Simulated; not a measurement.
# In2Yb2, PBE: a self-consistent calculation at fixed positions

Program: an electronic-structure code (development build), plane waves with its own PAW datasets. The cell matches entry 1538935 of the Crystallography Open Database, at 1.044 times its volume per atom.

## Input

Lengths are in Å, energies in eV and positions fractional. Keys for the starting density, mixing and convergence are left out.

```yaml
crystal:
  lattice:
    - [3.88369208, 0.0, 0.0]
    - [0.0, 3.88369208, 0.0]
    - [0.0, 0.0, 7.76738416]
  atoms:
    - { symbol: In, position: [0.0, 0.0, 0.0] }
    - { symbol: In, position: [0.0, 0.0, 0.5] }
    - { symbol: Yb, position: [0.5, 0.5, 0.25] }
    - { symbol: Yb, position: [0.5, 0.5, 0.75] }
kpoints:
  mp_grid: { grid: [5, 5, 3], shift: [0.0, 0.0, 0.5] }
magnetization:
  spin_polarized: true
scf:
  occupations: { method: fermi_dirac }
hamiltonian:
  pseudopotentials: { kind: paw }
  xc: pbe
basis:
  ecutwfc: 420
```

## Result

- Free energy: -38787.5872 eV per cell, -9696.8968 eV per atom (its zero depends on the PAW datasets)
- Energy extrapolated to zero smearing: -38787.4752 eV per cell
- Valence electrons: 74
- k-points at the start of the run: 12
- Spin: collinear, with every site's spin moment under 0.01 μB

Electrons near each atom are the smooth valence density's integral over a sphere (radii in Å: In 1.40, Yb 1.40). The spheres may overlap, only waves up to 11 Å⁻¹ are summed, and the values aren't ionic charges.

| Atom | Electrons |
|---|---|
| In 1 | 11.45 |
| In 2 | 11.45 |
| Yb 3 | 21.98 |
| Yb 4 | 21.98 |

Long-wave Fourier components of the smooth valence density, as its integral over the cell times exp(-iG·r), in electrons:

| h k l | d, Å | Re | Im |
|---|---|---|---|
| 0 0 2 | 3.884 | -18.9 | 0.00 |
| 0 1 0 | 3.884 | -18.9 | 0.00 |
| 1 0 0 | 3.884 | -18.9 | 0.00 |
| 0 1 2 | 2.746 | 44.9 | 0.00 |
| 0 1 -2 | 2.746 | 44.9 | 0.00 |
| 1 0 2 | 2.746 | 44.9 | 0.00 |
| 1 0 -2 | 2.746 | 44.9 | 0.00 |
| 1 1 0 | 2.746 | 45.0 | 0.00 |
| 1 -1 0 | 2.746 | 45.0 | 0.00 |
| 1 1 2 | 2.242 | -15.9 | 0.00 |
| 1 1 -2 | 2.242 | -15.9 | 0.00 |
| 1 -1 2 | 2.242 | -15.9 | 0.00 |
| 1 -1 -2 | 2.242 | -15.9 | 0.00 |
| 0 0 4 | 1.942 | 32.2 | 0.00 |

This state isn't known to be the ground state.
